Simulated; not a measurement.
# Fe2Si4Er4, r2SCAN: a self-consistent calculation at fixed positions

Program: an electronic-structure code (development build), plane waves with its own PAW datasets. The cell is strained, with displaced atoms. It was generated, and needn't be a real material.

## Input

Lengths are in Å, energies in eV and positions fractional. Keys for the starting density, mixing and convergence are left out.

```yaml
crystal:
  lattice:
    - [-0.003926, 3.936319, -0.101436]
    - [5.141365, -1.973117, 0.016314]
    - [-0.420134, 2.182199, -8.558212]
  atoms:
    - { symbol: Fe, position: [0.273448, 0.932503, 0.370242] }
    - { symbol: Fe, position: [0.695096, 0.08285, 0.614396] }
    - { symbol: Si, position: [0.375064, 0.292596, 0.570793] }
    - { symbol: Si, position: [0.587938, 0.731584, 0.434934] }
    - { symbol: Si, position: [0.486257, 0.857059, 0.868884] }
    - { symbol: Si, position: [0.528792, 0.14179, 0.110438] }
    - { symbol: Er, position: [0.982139, 0.687862, 0.681781] }
    - { symbol: Er, position: [0.008232, 0.321563, 0.342228] }
    - { symbol: Er, position: [0.15399, 0.231345, 0.884014] }
    - { symbol: Er, position: [0.817773, 0.744295, 0.10024] }
kpoints:
  mp_grid: { grid: [5, 4, 2], shift: [0.5, 0.5, 0.5] }
magnetization:
  spin_polarized: false
scf:
  occupations: { method: fermi_dirac }
  lower_state_search: standard
hamiltonian:
  pseudopotentials: { kind: paw }
  xc: r2scan
basis:
  ecutwfc: 500
```

## Result

- Free energy: -59918.0484 eV per cell, -5991.8048 eV per atom (its zero depends on the PAW datasets)
- Energy extrapolated to zero smearing: -59917.3079 eV per cell
- Valence electrons: 136
- k-points at the start of the run: 20
- Spin: not polarised

Electrons near each atom are the smooth valence density's integral over a sphere (radii in Å: Fe 1.40, Si 1.40, Er 1.40). The spheres may overlap, only waves up to 11 Å⁻¹ are summed, and the values aren't ionic charges.

| Atom | Electrons |
|---|---|
| Fe 1 | 16.08 |
| Fe 2 | 16.24 |
| Si 3 | 3.92 |
| Si 4 | 3.89 |
| Si 5 | 3.76 |
| Si 6 | 3.63 |
| Er 7 | 20.25 |
| Er 8 | 20.22 |
| Er 9 | 20.22 |
| Er 10 | 20.12 |

Long-wave Fourier components of the smooth valence density, as its integral over the cell times exp(-iG·r), in electrons:

| h k l | d, Å | Re | Im |
|---|---|---|---|
| 0 0 1 | 8.502 | -11.1 | 2.49 |
| 0 1 0 | 5.135 | 14.1 | -0.57 |
| 0 1 -1 | 4.480 | -8.15 | 3.34 |
| 0 1 1 | 4.315 | -4.58 | 4.87 |
| 0 0 2 | 4.251 | -7.07 | 3.56 |
| 1 -1 1 | 3.637 | 39.2 | -0.20 |
| 1 0 1 | 3.614 | 0.63 | 3.42 |
| 1 0 0 | 3.566 | 35.8 | 1.63 |
| 1 -1 0 | 3.544 | 1.57 | -2.08 |
| 0 1 -2 | 3.345 | -31.1 | -3.58 |
| 0 1 2 | 3.208 | 44.4 | -0.71 |
| 1 -1 2 | 3.174 | -11.6 | 4.89 |
| 1 0 2 | 3.129 | 34.4 | 11.2 |
| 1 0 -1 | 3.038 | 2.11 | -0.05 |

This state isn't known to be the ground state.
